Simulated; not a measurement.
# CeIn5Co, a composed functional: a self-consistent calculation at fixed positions

Program: an electronic-structure code (development build), plane waves with its own PAW datasets. The cell is strained, with displaced atoms. It was generated, and needn't be a real material.

## Input

Lengths are in Å, energies in eV and positions fractional. Keys for the starting density, mixing and convergence are left out.

```yaml
crystal:
  lattice:
    - [4.730629, 0.004807, -0.057122]
    - [0.004807, 4.778327, 0.000536]
    - [-0.093611, 0.000879, 7.663518]
  atoms:
    - { symbol: Ce, position: [0.97849, 0.968971, 0.983085] }
    - { symbol: In, position: [0.023955, 0.497165, 0.315201] }
    - { symbol: In, position: [0.535628, 0.020185, 0.295433] }
    - { symbol: In, position: [0.005048, 0.514889, 0.695926] }
    - { symbol: In, position: [0.510846, 0.001389, 0.702842] }
    - { symbol: Co, position: [0.986867, 0.981328, 0.472016] }
    - { symbol: In, position: [0.512063, 0.505465, 0.990633] }
kpoints:
  mp_grid: { grid: [4, 4, 3], shift: [0.5, 0.5, 0.0] }
magnetization:
  spin_polarized: false
scf:
  occupations: { method: gaussian, width: 0.0415 }
  lower_state_search: "off"
hamiltonian:
  pseudopotentials: { kind: paw }
  xc: { exchange: slater, correlation: lyp }
basis:
  ecutwfc: 420
```

## Result

- Free energy: -38350.4984 eV per cell, -5478.6426 eV per atom (its zero depends on the PAW datasets)
- Energy extrapolated to zero smearing: -38350.4943 eV per cell
- Valence electrons: 94
- k-points at the start of the run: 24
- Spin: not polarised

Electrons near each atom are the smooth valence density's integral over a sphere (radii in Å: Ce 1.40, In 1.40, Co 1.39). The spheres may overlap, only waves up to 11 Å⁻¹ are summed, and the values aren't ionic charges.

| Atom | Electrons |
|---|---|
| Ce 1 | 9.34 |
| In 2 | 11.49 |
| In 3 | 11.50 |
| In 4 | 11.48 |
| In 5 | 11.46 |
| Co 6 | 16.48 |
| In 7 | 11.48 |

Long-wave Fourier components of the smooth valence density, as its integral over the cell times exp(-iG·r), in electrons:

| h k l | d, Å | Re | Im |
|---|---|---|---|
| 0 0 1 | 7.662 | -9.45 | -0.80 |
| 0 1 0 | 4.778 | 12.5 | 3.07 |
| 1 0 0 | 4.730 | 12.8 | 4.20 |
| 1 0 -1 | 4.069 | -18.7 | 2.54 |
| 0 1 1 | 4.055 | -17.2 | -2.36 |
| 0 1 -1 | 4.054 | -13.4 | 2.62 |
| 1 0 1 | 3.982 | -17.7 | -1.82 |
| 0 0 2 | 3.831 | 0.09 | 8.06 |
| 1 1 0 | 3.365 | -6.15 | 9.15 |
| 1 -1 0 | 3.358 | -6.01 | 1.06 |
| 1 1 -1 | 3.100 | 7.33 | -1.58 |
| 1 -1 -1 | 3.095 | 7.92 | 0.70 |
| 1 1 1 | 3.062 | 11.8 | -5.33 |
| 1 -1 1 | 3.056 | 11.5 | -2.42 |

This state isn't known to be the ground state.
